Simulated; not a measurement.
# Sr2Mg2, PBE: a self-consistent calculation at fixed positions

Program: an electronic-structure code (development build), plane waves with its own PAW datasets. The cell is strained, with displaced atoms. It was generated, and needn't be a real material.

## Input

Lengths are in Å, energies in eV and positions fractional. Keys for the starting density, mixing and convergence are left out.

```yaml
crystal:
  lattice:
    - [7.676563, 0.030613, -0.168434]
    - [0.015306, 3.887262, 0.037831]
    - [-0.084217, 0.037831, 3.932754]
  atoms:
    - { symbol: Sr, position: [0.258045, 0.482635, 0.52674] }
    - { symbol: Sr, position: [0.777195, 0.500953, 0.542727] }
    - { symbol: Mg, position: [0.033523, 0.984647, 0.023136] }
    - { symbol: Mg, position: [0.47799, 0.107917, 0.977763] }
kpoints:
  mp_grid: { grid: [3, 5, 5], shift: [0.0, 0.0, 0.5] }
magnetization:
  spin_polarized: false
scf:
  occupations: { method: fermi_dirac }
  lower_state_search: "off"
hamiltonian:
  pseudopotentials: { kind: paw }
  xc: pbe
basis:
  ecutwfc: 420
```

## Result

- Free energy: -10935.1612 eV per cell, -2733.7903 eV per atom (its zero depends on the PAW datasets)
- Energy extrapolated to zero smearing: -10935.1162 eV per cell
- Valence electrons: 40
- k-points at the start of the run: 38
- Spin: not polarised

Electrons near each atom are the smooth valence density's integral over a sphere (radii in Å: Sr 1.40, Mg 1.40). The spheres may overlap, only waves up to 11 Å⁻¹ are summed, and the values aren't ionic charges.

| Atom | Electrons |
|---|---|
| Sr 1 | 8.18 |
| Sr 2 | 8.07 |
| Mg 3 | 8.97 |
| Mg 4 | 8.95 |

Long-wave Fourier components of the smooth valence density, as its integral over the cell times exp(-iG·r), in electrons:

| h k l | d, Å | Re | Im |
|---|---|---|---|
| 1 0 0 | 7.671 | 0.92 | -3.38 |
| 0 0 1 | 3.929 | 3.99 | 2.56 |
| 0 1 0 | 3.887 | 2.13 | -4.81 |
| 2 0 0 | 3.836 | 3.33 | 1.49 |
| 1 0 -1 | 3.561 | -0.12 | -0.50 |
| 1 1 0 | 3.479 | -0.22 | 3.10 |
| 1 -1 0 | 3.455 | 2.01 | -7.77 |
| 1 0 1 | 3.437 | -1.29 | -4.32 |
| 2 0 -1 | 2.806 | 21.8 | -0.95 |
| 0 1 1 | 2.791 | 20.9 | -5.23 |
| 2 1 0 | 2.742 | 20.6 | -6.17 |
| 0 1 -1 | 2.736 | 19.1 | -1.16 |
| 2 -1 0 | 2.718 | 17.6 | -0.02 |
| 2 0 1 | 2.687 | 18.9 | -4.23 |

This state isn't known to be the ground state.
